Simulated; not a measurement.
# SOH, a composed functional: a self-consistent calculation at fixed positions

Program: an electronic-structure code (development build), plane waves with its own PAW datasets. The system is an isolated atom, molecule or cluster in a periodic box.

## Input

Lengths are in Å, energies in eV and positions fractional. Keys for the starting density, mixing and convergence are left out.

```yaml
crystal:
  lattice:
    - [8.641557, 0.0, 0.0]
    - [0.0, 9.943301, 0.0]
    - [0.0, 0.0, 8.726464]
  atoms:
    - { symbol: S, position: [0.539914267, 0.546618573, 0.556981611] }
    - { symbol: O, position: [0.460085733, 0.391013673, 0.530445352], spin: 1.0 }
    - { symbol: H, position: [0.460536651, 0.608986327, 0.443018389] }
kpoints:
  mp_grid: { grid: [1, 1, 1], shift: [0, 0, 0] }
magnetization:
  spin_polarized: true
scf:
  occupations: { method: cold, width: 0.0229 }
hamiltonian:
  pseudopotentials: { kind: paw }
  xc:
    exchange: pbe
    correlation: pbe
    exx: { coeff: 0.291, omega: 0.131 }
basis:
  ecutwfc: 420
```

## Result

- Free energy: -1482.8140 eV per cell, -494.2713 eV per atom (its zero depends on the PAW datasets)
- Valence electrons: 13
- k-points at the start of the run: 1
- Spin: collinear
- Total spin moment of the cell: about 1.0 μB

Electrons near each atom are the smooth valence density's integral over a sphere (radii in Å: S 1.32, O 0.95, H 0.66). The spheres may overlap, only waves up to 11 Å⁻¹ are summed, and the values aren't ionic charges. The spin moments are the program's own, from other spheres that don't overlap.

| Atom | Electrons | Spin moment, μB |
|---|---|---|
| S 1 | 5.64 | 0.05 |
| O 2 | 5.47 | 0.54 |
| H 3 | 0.76 | 0.00 |

Long-wave Fourier components of the smooth valence density, as its integral over the cell times exp(-iG·r), in electrons:

| h k l | d, Å | Re | Im |
|---|---|---|---|
| 0 1 0 | 9.943 | -10.5 | -1.72 |
| 0 0 1 | 8.726 | -11.6 | 2.70 |
| 1 0 0 | 8.642 | -11.7 | -0.38 |
| 0 1 1 | 6.559 | 9.71 | -0.47 |
| 0 1 -1 | 6.559 | 9.01 | 4.05 |
| 1 1 0 | 6.522 | 8.30 | 1.78 |
| 1 -1 0 | 6.522 | 10.6 | -1.58 |
| 1 0 1 | 6.140 | 10.3 | -1.94 |
| 1 0 -1 | 6.140 | 10.6 | 2.87 |
| 1 1 1 | 5.224 | -7.53 | -0.20 |
| 1 1 -1 | 5.224 | -7.22 | -3.63 |
| 1 -1 1 | 5.224 | -8.90 | 3.84 |
| 1 -1 -1 | 5.224 | -10.0 | -0.77 |
| 0 2 0 | 4.972 | 4.81 | 2.17 |

This state isn't known to be the ground state.
